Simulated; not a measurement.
# Dy2Sb4Pb2, PBE: a self-consistent calculation at fixed positions

Program: an electronic-structure code (development build), plane waves with its own PAW datasets. The cell is a known structure type with other elements put in, at an estimated volume. It was generated, and needn't be a real material.

## Input

Lengths are in Å, energies in eV and positions fractional. Keys for the starting density, mixing and convergence are left out.

```yaml
crystal:
  lattice:
    - [4.415275, 0.0, 0.0]
    - [0.0, 4.415275, 0.0]
    - [0.0, 0.0, 10.821337]
  atoms:
    - { symbol: Dy, position: [0.25, 0.25, 0.2651] }
    - { symbol: Dy, position: [0.75, 0.75, 0.7349] }
    - { symbol: Sb, position: [0.25, 0.25, 0.8148] }
    - { symbol: Sb, position: [0.75, 0.75, 0.1852] }
    - { symbol: Pb, position: [0.75, 0.25, 0.0] }
    - { symbol: Pb, position: [0.25, 0.75, 0.0] }
    - { symbol: Sb, position: [0.75, 0.25, 0.5] }
    - { symbol: Sb, position: [0.25, 0.75, 0.5] }
kpoints:
  mp_grid: { grid: [4, 4, 2], shift: [0.0, 0.0, 0.0] }
magnetization:
  spin_polarized: false
scf:
  occupations: { method: fermi_dirac }
  lower_state_search: "off"
hamiltonian:
  pseudopotentials: { kind: paw }
  xc: pbe
basis:
  ecutwfc: 420
```

## Result

- Free energy: -70956.3666 eV per cell, -8869.5458 eV per atom (its zero depends on the PAW datasets)
- Energy extrapolated to zero smearing: -70955.5755 eV per cell
- Valence electrons: 128
- k-points at the start of the run: 12
- Spin: not polarised

Electrons near each atom are the smooth valence density's integral over a sphere (radii in Å: Dy 1.40, Sb 1.40, Pb 1.40). The spheres may overlap, only waves up to 11 Å⁻¹ are summed, and the values aren't ionic charges.

| Atom | Electrons |
|---|---|
| Dy 1 | 17.89 |
| Dy 2 | 17.89 |
| Sb 3 | 13.24 |
| Sb 4 | 13.24 |
| Pb 5 | 12.24 |
| Pb 6 | 12.24 |
| Sb 7 | 13.06 |
| Sb 8 | 13.06 |

Long-wave Fourier components of the smooth valence density, as its integral over the cell times exp(-iG·r), in electrons:

| h k l | d, Å | Re | Im |
|---|---|---|---|
| 0 0 1 | 10.821 | 5.50 | 0.00 |
| 0 0 2 | 5.411 | -2.99 | 0.00 |
| 0 1 1 | 4.088 | -9.93 | 0.00 |
| 0 1 -1 | 4.088 | 9.93 | 0.00 |
| 1 0 1 | 4.088 | -9.93 | 0.00 |
| 1 0 -1 | 4.088 | 9.93 | 0.00 |
| 0 0 3 | 3.607 | -13.7 | 0.00 |
| 0 1 2 | 3.421 | 19.5 | 0.00 |
| 0 1 -2 | 3.421 | -19.5 | 0.00 |
| 1 0 2 | 3.421 | 19.5 | 0.00 |
| 1 0 -2 | 3.421 | -19.5 | 0.00 |
| 1 1 0 | 3.122 | -10.3 | 0.00 |
| 1 -1 0 | 3.122 | 10.3 | 0.00 |
| 1 1 1 | 3.000 | -7.40 | 0.00 |

This state isn't known to be the ground state.
